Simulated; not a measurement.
# O4K2Ru2, PBE with spin-orbit coupling: a self-consistent calculation at fixed positions

Program: an electronic-structure code (development build), plane waves with its own PAW datasets. The cell is a known structure type with other elements put in, then strained and with its atoms displaced. It was generated, and needn't be a real material.

## Input

Lengths are in Å, energies in eV and positions fractional. Keys for the starting density, mixing and convergence are left out.

```yaml
crystal:
  lattice:
    - [3.927887, 0.027936, -0.008128]
    - [0.027936, 3.993472, -0.013483]
    - [-0.016866, -0.027978, 8.261248]
  atoms:
    - { symbol: O, position: [0.727033, 0.295759, 0.99719] }
    - { symbol: O, position: [0.252116, 0.762836, 0.009269] }
    - { symbol: K, position: [0.215111, 0.261694, 0.67727] }
    - { symbol: K, position: [0.712523, 0.774343, 0.337031] }
    - { symbol: Ru, position: [0.261619, 0.220104, 0.074831], spin: 2, spin_axis: [-0.00204, -0.00339, 0.99999] }
    - { symbol: Ru, position: [0.742679, 0.779825, 0.923617], spin: 2, spin_axis: [-0.00204, -0.00339, 0.99999] }
    - { symbol: O, position: [0.27757, 0.261931, 0.325317] }
    - { symbol: O, position: [0.768446, 0.712727, 0.672292] }
kpoints:
  mp_grid: { grid: [5, 5, 2], shift: [0.5, 0.5, 0.5] }
magnetization:
  noncollinear: true
  spin_orbit: true
scf:
  occupations: { method: fermi_dirac }
hamiltonian:
  pseudopotentials: { kind: paw_fr }
  xc: pbe
basis:
  ecutwfc: 420
```

## Result

- Free energy: -17100.8652 eV per cell, -2137.6081 eV per atom (its zero depends on the PAW datasets)
- Energy extrapolated to zero smearing: -17100.7541 eV per cell
- Valence electrons: 74
- k-points at the start of the run: 50
- Spin: spinor wavefunctions
- Total spin moment of the cell: about (0.0, 0.0, 0.1) μB

Electrons near each atom are the smooth valence density's integral over a sphere (radii in Å: O 0.95, K 1.40, Ru 1.40). The spheres may overlap, only waves up to 11 Å⁻¹ are summed, and the values aren't ionic charges. The spin moments are the program's own, under a smooth weight round each atom that overlaps its neighbours', so an atom can show some of a neighbour's spin and they needn't add up to the total.

| Atom | Electrons | Spin moment (x, y, z), μB |
|---|---|---|
| O 1 | 5.69 | 0.00, 0.00, 0.01 |
| O 2 | 5.72 | 0.00, 0.00, 0.00 |
| K 3 | 7.89 | 0.00, 0.00, 0.00 |
| K 4 | 7.88 | 0.00, 0.00, 0.00 |
| Ru 5 | 15.41 | 0.00, 0.00, 0.02 |
| Ru 6 | 15.24 | 0.00, 0.00, 0.01 |
| O 7 | 5.49 | 0.00, 0.00, 0.01 |
| O 8 | 5.49 | 0.00, 0.00, 0.01 |

Long-wave Fourier components of the smooth valence density, as its integral over the cell times exp(-iG·r), in electrons:

| h k l | d, Å | Re | Im |
|---|---|---|---|
| 0 0 1 | 8.261 | 24.5 | 0.21 |
| 0 0 2 | 4.130 | 11.1 | 0.27 |
| 0 1 0 | 3.993 | 2.23 | 0.03 |
| 1 0 0 | 3.928 | -2.58 | 0.01 |
| 0 1 -1 | 3.605 | 11.2 | 1.57 |
| 0 1 1 | 3.586 | -5.00 | -2.20 |
| 1 0 -1 | 3.553 | 7.54 | -4.27 |
| 1 0 1 | 3.542 | -10.8 | 3.09 |
| 0 1 -2 | 2.881 | 16.9 | -0.49 |
| 0 1 2 | 2.861 | -13.3 | 2.31 |
| 1 0 -2 | 2.852 | 15.2 | 3.31 |
| 1 0 2 | 2.841 | -17.6 | -1.98 |
| 1 1 0 | 2.820 | -27.5 | -1.31 |
| 1 -1 0 | 2.781 | 26.3 | -1.06 |

This state isn't known to be the ground state.
